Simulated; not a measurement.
# Pt6Eu2P2, PBE: a self-consistent calculation at fixed positions

Program: an electronic-structure code (development build), plane waves with its own PAW datasets. The cell is strained, with displaced atoms. It was generated, and needn't be a real material.

## Input

Lengths are in Å, energies in eV and positions fractional. Keys for the starting density, mixing and convergence are left out.

```yaml
crystal:
  lattice:
    - [5.94177, 0.053463, 0.025328]
    - [0.053463, 5.680144, -0.072982]
    - [0.023901, -0.06887, 5.239508]
  atoms:
    - { symbol: Pt, position: [0.98325, 0.514556, 0.158172] }
    - { symbol: Pt, position: [0.506715, 0.986737, 0.8509] }
    - { symbol: Pt, position: [0.245809, 0.24137, 0.499967] }
    - { symbol: Pt, position: [0.24247, 0.746267, 0.499601] }
    - { symbol: Pt, position: [0.748651, 0.738885, 0.493852] }
    - { symbol: Pt, position: [0.7514, 0.260172, 0.497365] }
    - { symbol: Eu, position: [0.991621, 0.016493, 0.994291] }
    - { symbol: Eu, position: [0.503952, 0.494902, 0.00056] }
    - { symbol: P, position: [0.999704, 0.508605, 0.713525] }
    - { symbol: P, position: [0.495623, 0.003292, 0.274746] }
kpoints:
  mp_grid: { grid: [3, 3, 4], shift: [0.0, 0.0, 0.5] }
magnetization:
  spin_polarized: false
scf:
  occupations: { method: fermi_dirac }
  lower_state_search: "off"
hamiltonian:
  pseudopotentials: { kind: paw }
  xc: pbe
basis:
  ecutwfc: 420
```

## Result

- Free energy: -94178.1054 eV per cell, -9417.8105 eV per atom (its zero depends on the PAW datasets)
- Energy extrapolated to zero smearing: -94177.2048 eV per cell
- Valence electrons: 152
- k-points at the start of the run: 18
- Spin: not polarised

Electrons near each atom are the smooth valence density's integral over a sphere (radii in Å: Pt 1.40, Eu 1.40, P 1.39). The spheres may overlap, only waves up to 11 Å⁻¹ are summed, and the values aren't ionic charges.

| Atom | Electrons |
|---|---|
| Pt 1 | 17.29 |
| Pt 2 | 17.26 |
| Pt 3 | 17.19 |
| Pt 4 | 17.17 |
| Pt 5 | 17.26 |
| Pt 6 | 17.17 |
| Eu 7 | 14.76 |
| Eu 8 | 14.76 |
| P 9 | 5.51 |
| P 10 | 5.41 |

Long-wave Fourier components of the smooth valence density, as its integral over the cell times exp(-iG·r), in electrons:

| h k l | d, Å | Re | Im |
|---|---|---|---|
| 1 0 0 | 5.941 | 1.07 | 3.35 |
| 0 1 0 | 5.678 | -1.65 | 0.94 |
| 0 0 1 | 5.238 | -17.2 | -0.97 |
| 1 1 0 | 4.143 | -8.68 | -3.35 |
| 1 -1 0 | 4.067 | -8.37 | -2.33 |
| 1 0 1 | 3.947 | -0.55 | -13.9 |
| 1 0 -1 | 3.911 | -3.17 | 17.9 |
| 0 1 -1 | 3.901 | 1.84 | -17.2 |
| 0 1 1 | 3.801 | 2.36 | 16.4 |
| 1 1 -1 | 3.270 | 7.77 | 0.02 |
| 1 -1 1 | 3.252 | 4.74 | 3.04 |
| 1 1 1 | 3.230 | 7.86 | 1.99 |
| 1 -1 -1 | 3.174 | 10.8 | 2.21 |
| 2 0 0 | 2.970 | 0.66 | 0.39 |

This state isn't known to be the ground state.
